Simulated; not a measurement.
# AsRbF6, a composed functional: a self-consistent calculation at fixed positions

Program: an electronic-structure code (development build), plane waves with its own PAW datasets. The cell is a known structure type with other elements put in, at an estimated volume, with no exact symmetry. It was generated, and needn't be a real material.

## Input

Lengths are in Å, energies in eV and positions fractional. Keys for the starting density, mixing and convergence are left out.

```yaml
crystal:
  lattice:
    - [3.64847184, 2.11248483, 2.50794153]
    - [-3.61173507, 2.07467612, 2.48608119]
    - [-0.01437461, -4.19277797, 2.50175836]
  atoms:
    - { symbol: As, position: [0.987652, 0.993756, 0.016728] }
    - { symbol: Rb, position: [0.496707, 0.503355, 0.466543] }
    - { symbol: F, position: [0.724477, 0.772658, 0.108227] }
    - { symbol: F, position: [0.131472, 0.731517, 0.795233] }
    - { symbol: F, position: [0.823212, 0.116958, 0.72757] }
    - { symbol: F, position: [0.309537, 0.235133, 0.901666] }
    - { symbol: F, position: [0.909459, 0.275647, 0.20324] }
    - { symbol: F, position: [0.214537, 0.900745, 0.297316] }
kpoints:
  mp_grid: { grid: [4, 4, 4], shift: [0.0, 0.0, 0.0] }
magnetization:
  spin_polarized: false
scf:
  occupations: { method: fermi_dirac }
  lower_state_search: "off"
hamiltonian:
  pseudopotentials: { kind: paw }
  xc:
    exchange: { pbe: { weight: 1.0, kappa: 1.246, mu: 0.1511 } }
    correlation: lda
basis:
  ecutwfc: 420
```

## Result

- Free energy: -13004.7218 eV per cell, -1625.5902 eV per atom (its zero depends on the PAW datasets)
- Energy extrapolated to zero smearing: -13004.7218 eV per cell
- Valence electrons: 66
- k-points at the start of the run: 36
- Spin: not polarised

Electrons near each atom are the smooth valence density's integral over a sphere (radii in Å: As 1.40, Rb 1.40, F 0.96). The spheres may overlap, only waves up to 11 Å⁻¹ are summed, and the values aren't ionic charges.

| Atom | Electrons |
|---|---|
| As 1 | 16.73 |
| Rb 2 | 7.50 |
| F 3 | 6.79 |
| F 4 | 6.72 |
| F 5 | 6.77 |
| F 6 | 6.68 |
| F 7 | 6.83 |
| F 8 | 6.75 |

Long-wave Fourier components of the smooth valence density, as its integral over the cell times exp(-iG·r), in electrons:

| h k l | d, Å | Re | Im |
|---|---|---|---|
| 1 0 0 | 4.840 | 16.3 | -0.77 |
| 0 0 1 | 4.820 | 16.9 | -2.57 |
| 0 1 0 | 4.790 | 15.4 | -0.03 |
| 1 0 -1 | 3.646 | 11.6 | 1.81 |
| 1 -1 0 | 3.630 | 14.2 | 0.82 |
| 0 1 -1 | 3.613 | 11.0 | -0.25 |
| 1 0 1 | 3.224 | 17.1 | 1.17 |
| 1 1 0 | 3.217 | 18.9 | 0.10 |
| 0 1 1 | 3.217 | 16.2 | -0.77 |
| 1 -1 -1 | 2.905 | 12.4 | 2.93 |
| 1 1 -1 | 2.897 | 11.5 | 1.81 |
| 1 -1 1 | 2.894 | 11.4 | -1.98 |
| 1 1 1 | 2.499 | -15.9 | 3.43 |
| 2 0 0 | 2.420 | -2.25 | 4.48 |

This state isn't known to be the ground state.
